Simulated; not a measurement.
# AgInLi2, r2SCAN: a self-consistent calculation at fixed positions

Program: an electronic-structure code (development build), plane waves with its own PAW datasets. The cell is a known structure type with other elements put in, then strained and with its atoms displaced. It was generated, and needn't be a real material.

## Input

Lengths are in Å, energies in eV and positions fractional. Keys for the starting density, mixing and convergence are left out.

```yaml
crystal:
  lattice:
    - [-0.075348, 3.077532, 3.231917]
    - [3.090953, -0.017875, 3.174444]
    - [3.076941, 3.006046, -0.003863]
  atoms:
    - { symbol: Ag, position: [0.748065, 0.76221, 0.764414] }
    - { symbol: In, position: [0.948648, 0.049957, 0.967434] }
    - { symbol: Li, position: [0.243696, 0.241172, 0.251498] }
    - { symbol: Li, position: [0.52667, 0.495166, 0.493167] }
kpoints:
  mp_grid: { grid: [5, 5, 5], shift: [0.5, 0.5, 0.5] }
magnetization:
  spin_polarized: false
scf:
  occupations: { method: methfessel_paxton, width: 0.0301 }
  lower_state_search: "off"
hamiltonian:
  pseudopotentials: { kind: paw }
  xc: r2scan
basis:
  ecutwfc: 500
```

## Result

- Free energy: -13626.6264 eV per cell, -3406.6566 eV per atom (its zero depends on the PAW datasets)
- Energy extrapolated to zero smearing: -13626.6264 eV per cell
- Valence electrons: 38
- k-points at the start of the run: 63
- Spin: not polarised

Electrons near each atom are the smooth valence density's integral over a sphere (radii in Å: Ag 1.40, In 1.40, Li 1.40). The spheres may overlap, only waves up to 11 Å⁻¹ are summed, and the values aren't ionic charges.

| Atom | Electrons |
|---|---|
| Ag 1 | 18.33 |
| In 2 | 11.74 |
| Li 3 | 2.91 |
| Li 4 | 2.91 |

Long-wave Fourier components of the smooth valence density, as the integral over the cell of the density times exp(-iG·r), in electrons:

| h k l | d, Å | Re | Im |
|---|---|---|---|
| 1 0 0 | 3.686 | 6.26 | 15.4 |
| 0 1 0 | 3.599 | 7.44 | 9.31 |
| 0 0 1 | 3.573 | 7.72 | 13.7 |
| 1 1 1 | 3.569 | 4.07 | -9.86 |
| 1 1 0 | 3.204 | -5.19 | 0.47 |
| 0 1 1 | 3.120 | -5.02 | 1.38 |
| 1 0 1 | 3.050 | -6.11 | 4.59 |
| 1 0 -1 | 2.257 | 18.2 | 1.39 |
| 2 1 1 | 2.228 | 17.2 | 1.22 |
| 1 2 1 | 2.215 | 17.6 | -2.59 |
| 1 -1 0 | 2.213 | 16.8 | 3.73 |
| 0 1 -1 | 2.191 | 17.0 | -2.44 |
| 1 1 2 | 2.150 | 16.7 | -0.07 |
| 2 1 0 | 1.943 | 2.25 | -4.59 |

This state isn't known to be the ground state.
